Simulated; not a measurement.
# FeCsF3, PBE: a self-consistent calculation at fixed positions

Program: an electronic-structure code (development build), plane waves with its own PAW datasets. The cell is a known structure type with other elements put in, then strained and with its atoms displaced. It was generated, and needn't be a real material.

## Input

Lengths are in Å, energies in eV and positions fractional. Keys for the starting density, mixing and convergence are left out.

```yaml
crystal:
  lattice:
    - [4.368559, 0.005286, -0.017372]
    - [0.005286, 4.335771, 0.00159]
    - [-0.017372, 0.00159, 4.413802]
  atoms:
    - { symbol: Fe, position: [0.982861, 0.001395, 0.992311] }
    - { symbol: Cs, position: [0.490313, 0.495072, 0.496077] }
    - { symbol: F, position: [0.497749, 0.9758, 0.995965] }
    - { symbol: F, position: [0.996868, 0.489192, 0.011414] }
    - { symbol: F, position: [0.994276, 0.985862, 0.489807] }
kpoints:
  mp_grid: { grid: [4, 4, 4], shift: [0.5, 0.5, 0.5] }
magnetization:
  spin_polarized: false
scf:
  occupations: { method: fermi_dirac }
  lower_state_search: "off"
hamiltonian:
  pseudopotentials: { kind: paw }
  xc: pbe
basis:
  ecutwfc: 420
```

## Result

- Free energy: -12577.0685 eV per cell, -2515.4137 eV per atom (its zero depends on the PAW datasets)
- Energy extrapolated to zero smearing: -12576.9284 eV per cell
- Valence electrons: 46
- k-points at the start of the run: 32
- Spin: not polarised

Electrons near each atom are the smooth valence density's integral over a sphere (radii in Å: Fe 1.40, Cs 1.40, F 0.96). The spheres may overlap, only waves up to 11 Å⁻¹ are summed, and the values aren't ionic charges.

| Atom | Electrons |
|---|---|
| Fe 1 | 15.05 |
| Cs 2 | 6.73 |
| F 3 | 6.66 |
| F 4 | 6.66 |
| F 5 | 6.65 |

Long-wave Fourier components of the smooth valence density, as its integral over the cell times exp(-iG·r), in electrons:

| h k l | d, Å | Re | Im |
|---|---|---|---|
| 0 0 1 | 4.414 | 14.3 | -0.19 |
| 1 0 0 | 4.368 | 14.3 | 1.37 |
| 0 1 0 | 4.336 | 14.2 | 0.81 |
| 1 0 -1 | 3.117 | 9.10 | 1.54 |
| 0 1 1 | 3.094 | 9.05 | 0.78 |
| 1 0 1 | 3.093 | 8.95 | 0.99 |
| 0 1 -1 | 3.092 | 9.07 | -0.85 |
| 1 1 0 | 3.081 | 9.04 | 0.71 |
| 1 -1 0 | 3.074 | 9.00 | 2.18 |
| 1 1 -1 | 2.532 | -6.38 | -1.39 |
| 1 -1 -1 | 2.530 | -6.40 | 1.97 |
| 1 1 1 | 2.520 | -6.36 | -0.66 |
| 1 -1 1 | 2.515 | -6.49 | 2.68 |
| 0 0 2 | 2.207 | 23.4 | 1.11 |

This state isn't known to be the ground state.
